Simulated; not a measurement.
# Th6Ge4, r2SCAN: a self-consistent calculation at fixed positions

Program: an electronic-structure code (development build), plane waves with its own PAW datasets. The cell is strained, with displaced atoms. It was generated, and needn't be a real material.

## Input

Lengths are in Å, energies in eV and positions fractional. Keys for the starting density, mixing and convergence are left out.

```yaml
crystal:
  lattice:
    - [7.979815, 0.013937, 0.051129]
    - [0.013937, 7.852906, -0.014375]
    - [0.02697, -0.007583, 4.32692]
  atoms:
    - { symbol: Th, position: [0.00537, 0.998524, 0.009307] }
    - { symbol: Th, position: [0.519522, 0.464411, 0.993087] }
    - { symbol: Th, position: [0.173367, 0.685564, 0.519163] }
    - { symbol: Th, position: [0.326636, 0.179785, 0.460993] }
    - { symbol: Th, position: [0.803751, 0.288426, 0.522568] }
    - { symbol: Th, position: [0.672828, 0.797802, 0.562764] }
    - { symbol: Ge, position: [0.378397, 0.923452, 0.976832] }
    - { symbol: Ge, position: [0.09822, 0.376446, 0.007119] }
    - { symbol: Ge, position: [0.620148, 0.109271, 0.020742] }
    - { symbol: Ge, position: [0.900566, 0.627939, 0.975248] }
kpoints:
  mp_grid: { grid: [3, 3, 4], shift: [0.5, 0.0, 0.5] }
magnetization:
  spin_polarized: false
scf:
  occupations: { method: cold, width: 0.0142 }
  lower_state_search: "off"
hamiltonian:
  pseudopotentials: { kind: paw }
  xc: r2scan
basis:
  ecutwfc: 500
```

## Result

- Free energy: -96684.5871 eV per cell, -9668.4587 eV per atom (its zero depends on the PAW datasets)
- Energy extrapolated to zero smearing: -96684.5871 eV per cell
- Valence electrons: 128
- k-points at the start of the run: 18
- Spin: not polarised

Electrons near each atom are the smooth valence density's integral over a sphere (radii in Å: Th 1.40, Ge 1.40). The spheres may overlap, only waves up to 11 Å⁻¹ are summed, and the values aren't ionic charges.

| Atom | Electrons |
|---|---|
| Th 1 | 8.63 |
| Th 2 | 8.60 |
| Th 3 | 8.48 |
| Th 4 | 8.58 |
| Th 5 | 8.57 |
| Th 6 | 8.50 |
| Ge 7 | 13.23 |
| Ge 8 | 13.09 |
| Ge 9 | 13.31 |
| Ge 10 | 13.18 |

Long-wave Fourier components of the smooth valence density, as its integral over the cell times exp(-iG·r), in electrons:

| h k l | d, Å | Re | Im |
|---|---|---|---|
| 1 0 0 | 7.979 | 1.04 | 1.48 |
| 0 1 0 | 7.853 | 4.48 | -4.18 |
| 1 1 0 | 5.607 | -17.5 | 2.16 |
| 1 -1 0 | 5.587 | -17.6 | -6.58 |
| 0 0 1 | 4.327 | 33.3 | 4.10 |
| 2 0 0 | 3.990 | 5.25 | -3.00 |
| 0 2 0 | 3.926 | 1.59 | -1.81 |
| 1 0 1 | 3.824 | -0.06 | 0.85 |
| 0 1 -1 | 3.795 | 8.94 | -1.14 |
| 0 1 1 | 3.784 | -3.82 | -4.19 |
| 1 0 -1 | 3.784 | 5.16 | -0.14 |
| 2 1 0 | 3.562 | -15.2 | 3.58 |
| 2 -1 0 | 3.552 | 7.87 | 3.98 |
| 1 2 0 | 3.528 | 8.64 | -5.96 |

This state isn't known to be the ground state.
